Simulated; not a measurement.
# Ta2As2Fe2Ti2O6, r2SCAN: a self-consistent calculation at fixed positions

Program: an electronic-structure code (development build), plane waves with its own PAW datasets. The cell is a stack of two films. It was generated, and needn't be a real material.

## Input

Lengths are in Å, energies in eV and positions fractional. Keys for the starting density, mixing and convergence are left out.

```yaml
crystal:
  lattice:
    - [4.474051, -0.129447, 0.015863]
    - [-2.235795, 4.375536, 0.042147]
    - [0.03833, 0.132444, 11.351088]
  atoms:
    - { symbol: Ta, position: [0.928221, 0.53931, 0.146221] }
    - { symbol: Ta, position: [0.640905, 0.896936, 0.347459] }
    - { symbol: As, position: [0.526579, 0.827069, 0.05016] }
    - { symbol: As, position: [0.299941, 0.207837, 0.25017] }
    - { symbol: Fe, position: [0.137959, 0.692825, 0.775546] }
    - { symbol: Fe, position: [0.518338, 0.44848, 0.926813] }
    - { symbol: Ti, position: [0.855553, 0.115825, 0.675882] }
    - { symbol: Ti, position: [0.409888, 0.304329, 0.507641] }
    - { symbol: O, position: [0.781066, 0.293343, 0.874934] }
    - { symbol: O, position: [0.333154, 0.405503, 0.700062] }
    - { symbol: O, position: [0.881102, 0.461959, 0.561105] }
    - { symbol: O, position: [0.870455, 0.86253, 0.822496] }
    - { symbol: O, position: [0.984628, 0.986861, 0.486305] }
    - { symbol: O, position: [0.438204, 0.954365, 0.612102] }
kpoints:
  mp_grid: { grid: [5, 4, 2], shift: [0.5, 0.5, 0.0] }
magnetization:
  spin_polarized: false
scf:
  occupations: { method: fermi_dirac }
  lower_state_search: "off"
hamiltonian:
  pseudopotentials: { kind: paw }
  xc: r2scan
basis:
  ecutwfc: 500
```

## Result

- Free energy: -47002.9646 eV per cell, -3357.3546 eV per atom (its zero depends on the PAW datasets)
- Energy extrapolated to zero smearing: -47002.7439 eV per cell
- Valence electrons: 148
- k-points at the start of the run: 20
- Spin: not polarised

Electrons near each atom are the smooth valence density's integral over a sphere (radii in Å: Ta 1.40, As 1.40, Fe 1.40, Ti 1.40, O 0.95). The spheres may overlap, only waves up to 11 Å⁻¹ are summed, and the values aren't ionic charges.

| Atom | Electrons |
|---|---|
| Ta 1 | 10.79 |
| Ta 2 | 10.82 |
| As 3 | 14.08 |
| As 4 | 14.06 |
| Fe 5 | 15.61 |
| Fe 6 | 15.76 |
| Ti 7 | 11.51 |
| Ti 8 | 11.30 |
| O 9 | 5.59 |
| O 10 | 5.63 |
| O 11 | 5.61 |
| O 12 | 5.62 |
| O 13 | 5.73 |
| O 14 | 5.70 |

Long-wave Fourier components of the smooth valence density, as its integral over the cell times exp(-iG·r), in electrons:

| h k l | d, Å | Re | Im |
|---|---|---|---|
| 0 0 1 | 11.348 | 3.12 | 14.9 |
| 0 0 2 | 5.674 | -7.21 | -2.94 |
| 0 1 0 | 4.308 | -3.71 | -2.93 |
| 0 1 1 | 4.059 | -22.5 | 6.80 |
| 1 -1 0 | 4.018 | 5.30 | -0.28 |
| 0 1 -1 | 3.997 | -13.2 | 25.3 |
| 1 0 0 | 3.925 | -13.2 | 1.15 |
| 1 -1 -1 | 3.793 | -3.32 | 10.3 |
| 0 0 3 | 3.783 | -5.06 | 5.28 |
| 1 -1 1 | 3.783 | -6.06 | -10.1 |
| 1 0 1 | 3.729 | -12.3 | 17.4 |
| 1 0 -1 | 3.690 | -8.76 | -5.56 |
| 0 1 2 | 3.471 | -6.14 | -3.58 |
| 0 1 -2 | 3.393 | -3.07 | 1.11 |

This state isn't known to be the ground state.
